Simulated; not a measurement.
# CrTe2Os3, PBE: a self-consistent calculation at fixed positions

Program: an electronic-structure code (development build), plane waves with its own PAW datasets. The cell is a known structure type with other elements put in, then strained and with its atoms displaced. It was generated, and needn't be a real material.

## Input

Lengths are in Å, energies in eV and positions fractional. Keys for the starting density, mixing and convergence are left out.

```yaml
crystal:
  lattice:
    - [6.31636, -0.131222, -0.115822]
    - [-3.271821, 5.54933, -0.02601]
    - [-0.062409, -0.052215, 3.506386]
  atoms:
    - { symbol: Cr, position: [0.003515, 0.017543, 0.996655] }
    - { symbol: Te, position: [0.340421, 0.695025, 0.960703] }
    - { symbol: Te, position: [0.688267, 0.373887, 0.96729] }
    - { symbol: Os, position: [0.496849, 0.998772, 0.526075] }
    - { symbol: Os, position: [0.476945, 0.516323, 0.527566] }
    - { symbol: Os, position: [0.99946, 0.512942, 0.531384] }
kpoints:
  mp_grid: { grid: [4, 4, 5], shift: [0.5, 0.0, 0.0] }
magnetization:
  spin_polarized: false
scf:
  occupations: { method: fermi_dirac }
  lower_state_search: "off"
hamiltonian:
  pseudopotentials: { kind: paw }
  xc: pbe
basis:
  ecutwfc: 420
```

## Result

- Free energy: -51477.8044 eV per cell, -8579.6341 eV per atom (its zero depends on the PAW datasets)
- Energy extrapolated to zero smearing: -51477.6005 eV per cell
- Valence electrons: 94
- k-points at the start of the run: 40
- Spin: not polarised

Electrons near each atom are the smooth valence density's integral over a sphere (radii in Å: Cr 1.40, Te 1.40, Os 1.40). The spheres may overlap, only waves up to 11 Å⁻¹ are summed, and the values aren't ionic charges.

| Atom | Electrons |
|---|---|
| Cr 1 | 12.51 |
| Te 2 | 15.12 |
| Te 3 | 14.75 |
| Os 4 | 15.11 |
| Os 5 | 15.05 |
| Os 6 | 15.32 |

Long-wave Fourier components of the smooth valence density, as its integral over the cell times exp(-iG·r), in electrons:

| h k l | d, Å | Re | Im |
|---|---|---|---|
| 1 -1 0 | 5.570 | -15.0 | 1.40 |
| 0 1 0 | 5.478 | -14.9 | 4.25 |
| 1 0 0 | 5.370 | -13.0 | -1.33 |
| 0 0 1 | 3.503 | -0.37 | 10.7 |
| 1 -2 0 | 3.220 | 18.8 | 6.82 |
| 2 -1 0 | 3.155 | 20.1 | -2.94 |
| 1 1 0 | 3.104 | 18.1 | -6.24 |
| 1 0 -1 | 2.999 | 9.37 | 5.13 |
| 0 1 -1 | 2.994 | 9.64 | 3.07 |
| 1 -1 -1 | 2.988 | 9.54 | 1.98 |
| 1 -1 1 | 2.943 | 8.82 | -5.44 |
| 0 1 1 | 2.910 | 7.20 | -4.49 |
| 1 0 1 | 2.873 | 9.84 | -0.97 |
| 2 -2 0 | 2.785 | 24.6 | 5.09 |

This state isn't known to be the ground state.
